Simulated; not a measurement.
# H2Al2Sr, PBE: a self-consistent calculation at fixed positions

Program: an electronic-structure code (development build), plane waves with its own PAW datasets. The cell is strained, with displaced atoms. It was generated, and needn't be a real material.

## Input

Lengths are in Å, energies in eV and positions fractional. Keys for the starting density, mixing and convergence are left out.

```yaml
crystal:
  lattice:
    - [2.231915, 3.912828, 0.034355]
    - [-2.326481, 3.967425, -0.004107]
    - [0.040129, 0.01822, 4.702959]
  atoms:
    - { symbol: H, position: [0.283773, 0.336004, 0.124402] }
    - { symbol: H, position: [0.65005, 0.663868, 0.893479] }
    - { symbol: Al, position: [0.35456, 0.323161, 0.441389] }
    - { symbol: Al, position: [0.665108, 0.65386, 0.532418] }
    - { symbol: Sr, position: [0.98682, 0.008204, 0.995276] }
kpoints:
  mp_grid: { grid: [5, 5, 4], shift: [0.5, 0.0, 0.0] }
magnetization:
  spin_polarized: false
scf:
  occupations: { method: methfessel_paxton, width: 0.0142 }
  lower_state_search: "off"
hamiltonian:
  pseudopotentials: { kind: paw }
  xc: pbe
basis:
  ecutwfc: 420
```

## Result

- Free energy: -4652.2051 eV per cell, -930.4410 eV per atom (its zero depends on the PAW datasets)
- Energy extrapolated to zero smearing: -4652.2050 eV per cell
- Valence electrons: 18
- k-points at the start of the run: 51
- Spin: not polarised

Electrons near each atom are the smooth valence density's integral over a sphere (radii in Å: H 0.66, Al 1.40, Sr 1.40). The spheres may overlap, only waves up to 11 Å⁻¹ are summed, and the values aren't ionic charges.

| Atom | Electrons |
|---|---|
| H 1 | 0.72 |
| H 2 | 0.67 |
| Al 3 | 2.34 |
| Al 4 | 2.19 |
| Sr 5 | 8.01 |

Long-wave Fourier components of the smooth valence density, as its integral over the cell times exp(-iG·r), in electrons:

| h k l | d, Å | Re | Im |
|---|---|---|---|
| 0 0 1 | 4.702 | 5.05 | -0.13 |
| 0 1 0 | 3.986 | 3.98 | -0.42 |
| 1 1 0 | 3.939 | 4.07 | -0.02 |
| 1 0 0 | 3.904 | 4.02 | 0.41 |
| 0 1 -1 | 3.057 | 5.81 | -0.37 |
| 1 1 1 | 3.032 | 5.55 | 0.36 |
| 1 0 1 | 3.032 | 3.60 | 0.34 |
| 0 1 1 | 3.025 | 3.46 | 0.01 |
| 1 1 -1 | 3.008 | 3.35 | -0.38 |
| 1 0 -1 | 2.977 | 5.71 | 0.21 |
| 0 0 2 | 2.351 | 3.56 | 0.21 |
| 1 2 0 | 2.299 | 4.16 | 0.18 |
| 1 -1 0 | 2.279 | 4.10 | 0.66 |
| 2 1 0 | 2.252 | 3.89 | 0.81 |

This state isn't known to be the ground state.
